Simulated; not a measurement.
# Rh3Pa, revPBE with spin-orbit coupling: a self-consistent calculation at fixed positions

Program: an electronic-structure code (development build), plane waves with its own PAW datasets. The cell is strained, with displaced atoms. It was generated, and needn't be a real material.

## Input

Lengths are in Å, energies in eV and positions fractional. Keys for the starting density, mixing and convergence are left out.

```yaml
crystal:
  lattice:
    - [4.127018, -0.033552, 0.059338]
    - [-0.033552, 4.101327, -0.044422]
    - [0.059338, -0.044422, 4.124493]
  atoms:
    - { symbol: Rh, position: [0.998088, 0.513226, 0.494395], spin: 1, spin_axis: [0.01438, -0.01077, 0.99984] }
    - { symbol: Rh, position: [0.499673, 0.007985, 0.507031], spin: 1, spin_axis: [0.01438, -0.01077, 0.99984] }
    - { symbol: Rh, position: [0.513649, 0.503914, 0.011374], spin: 1, spin_axis: [0.01438, -0.01077, 0.99984] }
    - { symbol: Pa, position: [0.008007, 0.009062, 0.001012] }
kpoints:
  mp_grid: { grid: [4, 5, 5], shift: [0.5, 0.0, 0.5] }
magnetization:
  noncollinear: true
  spin_orbit: true
scf:
  occupations: { method: cold, width: 0.235 }
hamiltonian:
  pseudopotentials: { kind: paw_fr }
  xc: revpbe
basis:
  ecutwfc: 420
```

## Result

- Free energy: -32973.4904 eV per cell, -8243.3726 eV per atom (its zero depends on the PAW datasets)
- Energy extrapolated to zero smearing: -32973.4921 eV per cell
- Valence electrons: 64
- k-points at the start of the run: 100
- Spin: spinor wavefunctions, with every site's spin moment under 0.01 μB

Electrons near each atom are the smooth valence density's integral over a sphere (radii in Å: Rh 1.40, Pa 1.40). The spheres may overlap, only waves up to 11 Å⁻¹ are summed, and the values aren't ionic charges.

| Atom | Electrons |
|---|---|
| Rh 1 | 16.29 |
| Rh 2 | 16.28 |
| Rh 3 | 16.29 |
| Pa 4 | 9.82 |

Long-wave Fourier components of the smooth valence density, as its integral over the cell times exp(-iG·r), in electrons:

| h k l | d, Å | Re | Im |
|---|---|---|---|
| 1 0 0 | 4.125 | -5.81 | 0.89 |
| 0 0 1 | 4.122 | -5.86 | -0.87 |
| 0 1 0 | 4.100 | -5.83 | 0.34 |
| 1 0 1 | 2.958 | -5.91 | 0.45 |
| 0 1 -1 | 2.938 | -6.10 | -1.91 |
| 1 -1 0 | 2.932 | -5.99 | -2.17 |
| 1 1 0 | 2.885 | -6.07 | -0.37 |
| 0 1 1 | 2.877 | -5.94 | 1.19 |
| 1 0 -1 | 2.875 | -6.03 | 0.69 |
| 1 -1 1 | 2.430 | 28.7 | 0.05 |
| 1 1 1 | 2.369 | 27.7 | -2.90 |
| 1 1 -1 | 2.358 | 27.6 | -1.51 |
| 1 -1 -1 | 2.350 | 27.5 | 1.42 |
| 2 0 0 | 2.063 | 22.6 | -1.17 |

This state isn't known to be the ground state.
